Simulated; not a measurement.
# Ag2LuIn, a composed functional: a self-consistent calculation at fixed positions

Program: an electronic-structure code (development build), plane waves with its own PAW datasets. The cell is a known structure type with other elements put in, then strained and with its atoms displaced. It was generated, and needn't be a real material.

## Input

Lengths are in Å, energies in eV and positions fractional. Keys for the starting density, mixing and convergence are left out.

```yaml
crystal:
  lattice:
    - [0.002038, 3.451066, 3.442727]
    - [3.451222, 0.003783, 3.440983]
    - [3.434328, 3.432428, 0.020677]
  atoms:
    - { symbol: Ag, position: [0.248956, 0.231228, 0.251721] }
    - { symbol: Ag, position: [0.757039, 0.731885, 0.781421] }
    - { symbol: Lu, position: [0.514233, 0.488396, 0.520366] }
    - { symbol: In, position: [0.976874, 0.016593, 0.011292] }
kpoints:
  mp_grid: { grid: [3, 3, 3], shift: [0, 0, 0] }
magnetization:
  spin_polarized: false
scf:
  occupations: { method: gaussian, width: 0.2131 }
hamiltonian:
  pseudopotentials: { kind: paw }
  xc:
    exchange: pbe
    correlation: pbe
    exx: [{ coeff: 0.22, omega: 0.712 }, { coeff: 0.058 }]
basis:
  ecutwfc: 420
```

## Result

The hybrid ran on the mesh above. Its free energy and density were then corrected to a 5×5×5 mesh, by adding the change that a PBE run showed between the two meshes.

- Free energy: -35520.2200 eV per cell, -8880.0550 eV per atom (its zero depends on the PAW datasets)
- Valence electrons: 76
- k-points at the start of the run: 14
- Spin: not polarised

Electrons near each atom are the smooth valence density's integral over a sphere (radii in Å: Ag 1.40, Lu 1.40, In 1.40). The spheres may overlap, only waves up to 11 Å⁻¹ are summed, and the values aren't ionic charges.

| Atom | Electrons |
|---|---|
| Ag 1 | 18.19 |
| Ag 2 | 18.18 |
| Lu 3 | 22.85 |
| In 4 | 11.52 |

Long-wave Fourier components of the smooth valence density, as the integral over the cell of the density times exp(-iG·r), in electrons:

| h k l | d, Å | Re | Im |
|---|---|---|---|
| 1 1 1 | 3.980 | -13.7 | 2.59 |
| 1 0 0 | 3.977 | -9.60 | 3.10 |
| 0 1 0 | 3.974 | -10.3 | -2.39 |
| 0 0 1 | 3.948 | -7.42 | 1.56 |
| 0 1 1 | 3.442 | -0.81 | -2.82 |
| 1 0 1 | 3.440 | -0.84 | 0.01 |
| 1 1 0 | 3.431 | -0.65 | -2.65 |
| 1 -1 0 | 2.438 | 41.5 | -3.74 |
| 2 1 1 | 2.437 | 41.4 | -3.30 |
| 1 2 1 | 2.437 | 41.7 | 0.40 |
| 1 1 2 | 2.428 | 40.8 | -6.89 |
| 1 0 -1 | 2.423 | 41.6 | 3.65 |
| 0 1 -1 | 2.421 | 40.9 | 7.31 |
| 0 2 1 | 2.079 | -9.99 | -1.83 |

This state isn't known to be the ground state.
